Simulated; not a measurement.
# V2In2O8H, PBE: a self-consistent calculation at fixed positions

Program: an electronic-structure code (development build), plane waves with its own PAW datasets. The cell is a crystal's, with a point defect. It was generated, and needn't be a real material.

## Input

Lengths are in Å, energies in eV and positions fractional. Keys for the starting density, mixing and convergence are left out.

```yaml
crystal:
  lattice:
    - [-0.031053, 5.192391, -0.016531]
    - [5.102872, -0.031053, -0.0011]
    - [2.537134, 2.599079, -5.722552]
  atoms:
    - { symbol: V, position: [0.881317, 0.620146, 0.750792] }
    - { symbol: V, position: [0.129059, 0.375817, 0.248194] }
    - { symbol: In, position: [0.379608, 0.124072, 0.747606] }
    - { symbol: In, position: [0.631223, 0.876431, 0.247395] }
    - { symbol: O, position: [0.716975, 0.354121, 0.591779] }
    - { symbol: O, position: [0.852814, 0.697061, 0.094831] }
    - { symbol: O, position: [0.205304, 0.06343, 0.585988] }
    - { symbol: O, position: [0.564942, 0.207589, 0.086081] }
    - { symbol: O, position: [0.287029, 0.646563, 0.418472] }
    - { symbol: O, position: [0.151303, 0.299669, 0.905227] }
    - { symbol: O, position: [0.795837, 0.936954, 0.40785] }
    - { symbol: O, position: [0.432926, 0.785388, 0.909781] }
    - { symbol: H, position: [0.447266, 0.704223, 0.703607] }
kpoints:
  mp_grid: { grid: [4, 4, 3], shift: [0.5, 0.5, 0.5] }
magnetization:
  spin_polarized: false
scf:
  occupations: { method: fermi_dirac }
  lower_state_search: "off"
hamiltonian:
  pseudopotentials: { kind: paw }
  xc: pbe
basis:
  ecutwfc: 420
```

## Result

- Free energy: -21555.8976 eV per cell, -1658.1460 eV per atom (its zero depends on the PAW datasets)
- Energy extrapolated to zero smearing: -21555.7689 eV per cell
- Valence electrons: 101
- k-points at the start of the run: 24
- Spin: not polarised

Electrons near each atom are the smooth valence density's integral over a sphere (radii in Å: V 1.40, In 1.40, O 0.95, H 0.66). The spheres may overlap, only waves up to 11 Å⁻¹ are summed, and the values aren't ionic charges.

| Atom | Electrons |
|---|---|
| V 1 | 11.35 |
| V 2 | 11.30 |
| In 3 | 13.77 |
| In 4 | 13.88 |
| O 5 | 5.66 |
| O 6 | 5.69 |
| O 7 | 5.67 |
| O 8 | 5.67 |
| O 9 | 5.64 |
| O 10 | 5.67 |
| O 11 | 5.71 |
| O 12 | 5.68 |
| H 13 | 0.42 |

Long-wave Fourier components of the smooth valence density, as its integral over the cell times exp(-iG·r), in electrons:

| h k l | d, Å | Re | Im |
|---|---|---|---|
| 0 0 1 | 5.714 | -0.34 | 0.98 |
| 1 0 1 | 4.738 | 3.83 | -0.40 |
| 1 0 0 | 4.716 | -2.80 | -0.32 |
| 0 1 1 | 4.660 | 2.45 | -0.99 |
| 0 1 0 | 4.658 | 1.75 | 0.42 |
| 1 -1 0 | 3.661 | -0.99 | 0.51 |
| 1 1 1 | 3.618 | 1.69 | 1.15 |
| 1 -1 1 | 3.089 | 30.5 | -1.52 |
| 1 0 2 | 3.081 | 7.81 | -0.22 |
| 1 -1 -1 | 3.077 | -30.8 | 1.44 |
| 1 1 2 | 3.063 | 31.1 | 0.10 |
| 1 0 -1 | 3.062 | -8.40 | 0.95 |
| 0 1 2 | 3.053 | -7.26 | -0.07 |
| 0 1 -1 | 3.052 | -7.66 | 0.43 |

This state isn't known to be the ground state.
